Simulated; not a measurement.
# Sb2F6, revPBE: a self-consistent calculation at fixed positions

Program: an electronic-structure code (development build), plane waves with its own PAW datasets. The cell matches entry 1527327 of the Crystallography Open Database, at 0.973 times its volume per atom.

## Input

Lengths are in Å, energies in eV and positions fractional. Keys for the starting density, mixing and convergence are left out.

```yaml
crystal:
  lattice:
    - [2.452078, 3.695455, 0.0]
    - [2.452078, -3.695455, 0.0]
    - [0.0, 0.0, -7.192763]
  atoms:
    - { symbol: Sb, position: [0.2138, 0.7862, 0.75] }
    - { symbol: Sb, position: [0.7862, 0.2138, 0.25] }
    - { symbol: F, position: [0.6004, 0.7056, 0.75] }
    - { symbol: F, position: [0.7056, 0.6004, 0.25] }
    - { symbol: F, position: [0.0338, 0.4458, 0.9315] }
    - { symbol: F, position: [0.0338, 0.4458, 0.5685] }
    - { symbol: F, position: [0.4458, 0.0338, 0.0685] }
    - { symbol: F, position: [0.4458, 0.0338, 0.4315] }
kpoints:
  mp_grid: { grid: [5, 5, 3], shift: [0.5, 0.5, 0.5] }
magnetization:
  spin_polarized: false
scf:
  occupations: { method: fermi_dirac }
  lower_state_search: "off"
hamiltonian:
  pseudopotentials: { kind: paw }
  xc: revpbe
basis:
  ecutwfc: 420
```

## Result

- Free energy: -17842.0117 eV per cell, -2230.2515 eV per atom (its zero depends on the PAW datasets)
- Energy extrapolated to zero smearing: -17842.0117 eV per cell
- Valence electrons: 72
- k-points at the start of the run: 18
- Spin: not polarised

Electrons near each atom are the smooth valence density's integral over a sphere (radii in Å: Sb 1.40, F 0.96). The spheres may overlap, only waves up to 11 Å⁻¹ are summed, and the values aren't ionic charges.

| Atom | Electrons |
|---|---|
| Sb 1 | 13.50 |
| Sb 2 | 13.50 |
| F 3 | 6.77 |
| F 4 | 6.77 |
| F 5 | 6.76 |
| F 6 | 6.76 |
| F 7 | 6.76 |
| F 8 | 6.76 |

Long-wave Fourier components of the smooth valence density, as its integral over the cell times exp(-iG·r), in electrons:

| h k l | d, Å | Re | Im |
|---|---|---|---|
| 0 1 0 | 4.086 | -1.36 | 2.73 |
| 1 0 0 | 4.086 | -1.36 | 2.73 |
| 1 -1 0 | 3.696 | -28.8 | 0.00 |
| 0 0 2 | 3.596 | -16.3 | 0.00 |
| 0 1 1 | 3.553 | -20.7 | -6.21 |
| 0 1 -1 | 3.553 | 20.7 | 6.21 |
| 1 0 1 | 3.553 | 20.7 | 6.21 |
| 1 0 -1 | 3.553 | -20.7 | -6.21 |
| 1 -1 1 | 3.287 | -3.63 | 0.00 |
| 1 -1 -1 | 3.287 | 3.63 | 0.00 |
| 0 1 2 | 2.700 | 1.96 | -11.6 |
| 0 1 -2 | 2.700 | 1.96 | -11.6 |
| 1 0 2 | 2.700 | 1.96 | -11.6 |
| 1 0 -2 | 2.700 | 1.96 | -11.6 |

This state isn't known to be the ground state.
